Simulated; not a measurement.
# CaF3Si, r2SCAN: a self-consistent calculation at fixed positions

Program: an electronic-structure code (development build), plane waves with its own PAW datasets. The cell is a known structure type with other elements put in, then strained and with its atoms displaced. It was generated, and needn't be a real material.

## Input

Lengths are in Å, energies in eV and positions fractional. Keys for the starting density, mixing and convergence are left out.

```yaml
crystal:
  lattice:
    - [3.643716, -0.088642, 0.035754]
    - [-0.088642, 3.675677, 0.092344]
    - [0.035754, 0.092344, 3.825374]
  atoms:
    - { symbol: Ca, position: [0.489413, 0.492804, 0.50044] }
    - { symbol: F, position: [0.500454, 0.998291, 0.012407] }
    - { symbol: F, position: [0.002999, 0.483185, 0.980515] }
    - { symbol: F, position: [0.008394, 0.013079, 0.489993] }
    - { symbol: Si, position: [0.010184, 0.010062, 0.01769] }
kpoints:
  mp_grid: { grid: [5, 5, 5], shift: [0.0, 0.0, 0.0] }
magnetization:
  spin_polarized: false
scf:
  occupations: { method: tetrahedron }
  lower_state_search: "off"
hamiltonian:
  pseudopotentials: { kind: paw }
  xc: r2scan
basis:
  ecutwfc: 500
```

## Result

- Free energy: -4886.3874 eV per cell, -977.2775 eV per atom (its zero depends on the PAW datasets)
- Valence electrons: 35
- k-points at the start of the run: 63
- Spin: not polarised

Electrons near each atom are the smooth valence density's integral over a sphere (radii in Å: Ca 1.40, F 0.96, Si 1.40). The spheres may overlap, only waves up to 11 Å⁻¹ are summed, and the values aren't ionic charges.

| Atom | Electrons |
|---|---|
| Ca 1 | 8.74 |
| F 2 | 6.89 |
| F 3 | 6.89 |
| F 4 | 6.86 |
| Si 5 | 5.52 |

Long-wave Fourier components of the smooth valence density, as its integral over the cell times exp(-iG·r), in electrons:

| h k l | d, Å | Re | Im |
|---|---|---|---|
| 0 0 1 | 3.821 | 0.82 | -0.23 |
| 0 1 0 | 3.669 | 0.95 | -1.34 |
| 1 0 0 | 3.640 | 0.98 | -0.92 |
| 0 1 1 | 2.715 | 1.07 | -1.19 |
| 1 0 1 | 2.664 | 0.81 | 1.14 |
| 1 -1 0 | 2.650 | 0.86 | 0.89 |
| 1 0 -1 | 2.608 | 0.66 | -0.13 |
| 0 1 -1 | 2.583 | 0.62 | 1.52 |
| 1 1 0 | 2.523 | 0.43 | -0.57 |
| 1 -1 -1 | 2.199 | -16.8 | 0.81 |
| 1 -1 1 | 2.157 | -16.7 | -0.09 |
| 1 1 1 | 2.154 | -16.5 | -0.69 |
| 1 1 -1 | 2.060 | -15.9 | 0.18 |
| 0 0 2 | 1.911 | 14.6 | 0.85 |

This state isn't known to be the ground state.
